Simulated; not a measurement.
# Pr2BeCrO8, PBE: a self-consistent calculation at fixed positions

Program: an electronic-structure code (development build), plane waves with its own PAW datasets. The cell is a crystal's, with a point defect. It was generated, and needn't be a real material.

## Input

Lengths are in Å, energies in eV and positions fractional. Keys for the starting density, mixing and convergence are left out.

```yaml
crystal:
  lattice:
    - [-3.678737, 3.469579, 3.133115]
    - [3.706724, -3.434842, 3.125403]
    - [3.798444, 3.554549, -3.093427]
  atoms:
    - { symbol: Pr, position: [0.994921, 0.013614, 0.01517] }
    - { symbol: Pr, position: [0.782274, 0.290882, 0.486154] }
    - { symbol: Be, position: [0.480867, 0.514213, 0.003146] }
    - { symbol: Cr, position: [0.228406, 0.73967, 0.498083] }
    - { symbol: O, position: [0.490429, 0.334603, 0.170245] }
    - { symbol: O, position: [0.084013, 0.394739, 0.307222] }
    - { symbol: O, position: [0.111799, 0.359163, 0.813675] }
    - { symbol: O, position: [0.115659, 0.825634, 0.675641] }
    - { symbol: O, position: [0.274292, 0.952546, 0.300339] }
    - { symbol: O, position: [0.641935, 0.482772, 0.823421] }
    - { symbol: O, position: [0.598459, 0.914009, 0.719034] }
    - { symbol: O, position: [0.667365, 0.863252, 0.169417] }
kpoints:
  mp_grid: { grid: [4, 4, 4], shift: [0.0, 0.5, 0.5] }
magnetization:
  spin_polarized: false
scf:
  occupations: { method: fermi_dirac }
  lower_state_search: "off"
hamiltonian:
  pseudopotentials: { kind: paw }
  xc: pbe
basis:
  ecutwfc: 420
```

## Result

- Free energy: -21885.9307 eV per cell, -1823.8276 eV per atom (its zero depends on the PAW datasets)
- Energy extrapolated to zero smearing: -21885.7009 eV per cell
- Valence electrons: 90
- k-points at the start of the run: 32
- Spin: not polarised

Electrons near each atom are the smooth valence density's integral over a sphere (radii in Å: Pr 1.40, Be 1.31, Cr 1.40, O 0.95). The spheres may overlap, only waves up to 11 Å⁻¹ are summed, and the values aren't ionic charges.

| Atom | Electrons |
|---|---|
| Pr 1 | 10.48 |
| Pr 2 | 10.51 |
| Be 3 | 3.70 |
| Cr 4 | 15.78 |
| O 5 | 5.64 |
| O 6 | 5.71 |
| O 7 | 5.63 |
| O 8 | 5.80 |
| O 9 | 5.61 |
| O 10 | 5.51 |
| O 11 | 5.61 |
| O 12 | 5.58 |

Long-wave Fourier components of the smooth valence density, as its integral over the cell times exp(-iG·r), in electrons:

| h k l | d, Å | Re | Im |
|---|---|---|---|
| 0 0 1 | 5.213 | -7.67 | -1.61 |
| 1 -1 0 | 5.044 | -10.5 | 1.38 |
| 0 1 0 | 4.826 | 4.58 | 2.60 |
| 1 0 -1 | 4.786 | 1.74 | 6.61 |
| 1 0 0 | 4.697 | 6.86 | -5.85 |
| 0 1 -1 | 4.646 | 10.2 | -4.13 |
| 1 -1 -1 | 3.751 | 31.5 | 4.16 |
| 1 -1 1 | 3.510 | 29.0 | 2.70 |
| 1 1 -1 | 3.129 | -10.5 | -0.70 |
| 0 1 1 | 2.973 | -1.71 | -10.5 |
| 1 0 -2 | 2.941 | 4.82 | -6.98 |
| 1 -2 0 | 2.897 | -0.85 | 7.63 |
| 2 -1 -1 | 2.891 | 0.48 | -7.26 |
| 1 0 1 | 2.880 | -5.52 | 11.3 |

This state isn't known to be the ground state.
